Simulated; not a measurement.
# Co2O2Br2, PBE +U: a self-consistent calculation at fixed positions

Program: an electronic-structure code (development build), plane waves with its own PAW datasets. The cell is a known structure type with other elements put in, at an estimated volume. It was generated, and needn't be a real material.

## Input

Lengths are in Å, energies in eV and positions fractional. Keys for the starting density, mixing and convergence are left out.

```yaml
crystal:
  lattice:
    - [3.825436, 0.0, 0.0]
    - [0.0, 3.200572, 0.0]
    - [0.0, 0.0, 8.278707]
  atoms:
    - { symbol: Co, position: [0.25, 0.25, 0.102], spin: 3.0 }
    - { symbol: Co, position: [0.75, 0.75, 0.898], spin: 3.0 }
    - { symbol: O, position: [0.25, 0.75, 0.965] }
    - { symbol: O, position: [0.75, 0.25, 0.035] }
    - { symbol: Br, position: [0.25, 0.75, 0.32] }
    - { symbol: Br, position: [0.75, 0.25, 0.68] }
kpoints:
  mp_grid: { grid: [5, 6, 2], shift: [0.5, 0.0, 0.5] }
magnetization:
  spin_polarized: true
  magnetic_field: -100.51
scf:
  occupations: { method: cold, width: 0.021 }
hamiltonian:
  pseudopotentials: { kind: paw }
  xc: pbe
  hubbard:
    projectors: all-electron-ortho-atomic
    sites: [{ species: Co, l: d, u_eff: 2.98 }]
basis:
  ecutwfc: 420
```

## Result

- Free energy: -16948.9890 eV per cell, -2824.8315 eV per atom (its zero depends on the PAW datasets)
- Energy extrapolated to zero smearing: -16948.9887 eV per cell
- Valence electrons: 60
- k-points at the start of the run: 12
- Spin: collinear
- Total spin moment of the cell: about -4.0 μB

Electrons near each atom are the smooth valence density's integral over a sphere (radii in Å: Co 1.39, O 0.95, Br 1.40). The spheres may overlap, only waves up to 11 Å⁻¹ are summed, and the values aren't ionic charges. The spin moments are the program's own, from other spheres that don't overlap.

| Atom | Electrons | Spin moment, μB |
|---|---|---|
| Co 1 | 17.03 | -1.99 |
| Co 2 | 17.03 | -1.99 |
| O 3 | 5.68 | 0.09 |
| O 4 | 5.68 | 0.09 |
| Br 5 | 6.08 | 0.07 |
| Br 6 | 6.08 | 0.07 |

Long-wave Fourier components of the smooth valence density, as its integral over the cell times exp(-iG·r), in electrons:

| h k l | d, Å | Re | Im |
|---|---|---|---|
| 0 0 1 | 8.279 | 31.8 | 0.00 |
| 0 0 2 | 4.139 | 11.7 | 0.00 |
| 1 0 1 | 3.473 | -20.2 | 0.00 |
| 1 0 -1 | 3.473 | 20.2 | 0.00 |
| 0 1 1 | 2.985 | -11.6 | 0.00 |
| 0 1 -1 | 2.985 | 11.6 | 0.00 |
| 1 0 2 | 2.809 | -15.7 | 0.00 |
| 1 0 -2 | 2.809 | 15.7 | 0.00 |
| 0 0 3 | 2.760 | 3.04 | 0.00 |
| 0 1 2 | 2.532 | -28.0 | 0.00 |
| 0 1 -2 | 2.532 | 28.0 | 0.00 |
| 1 1 0 | 2.455 | -11.1 | 0.00 |
| 1 -1 0 | 2.455 | 11.1 | 0.00 |
| 1 1 1 | 2.353 | -11.5 | 0.00 |

This state isn't known to be the ground state.
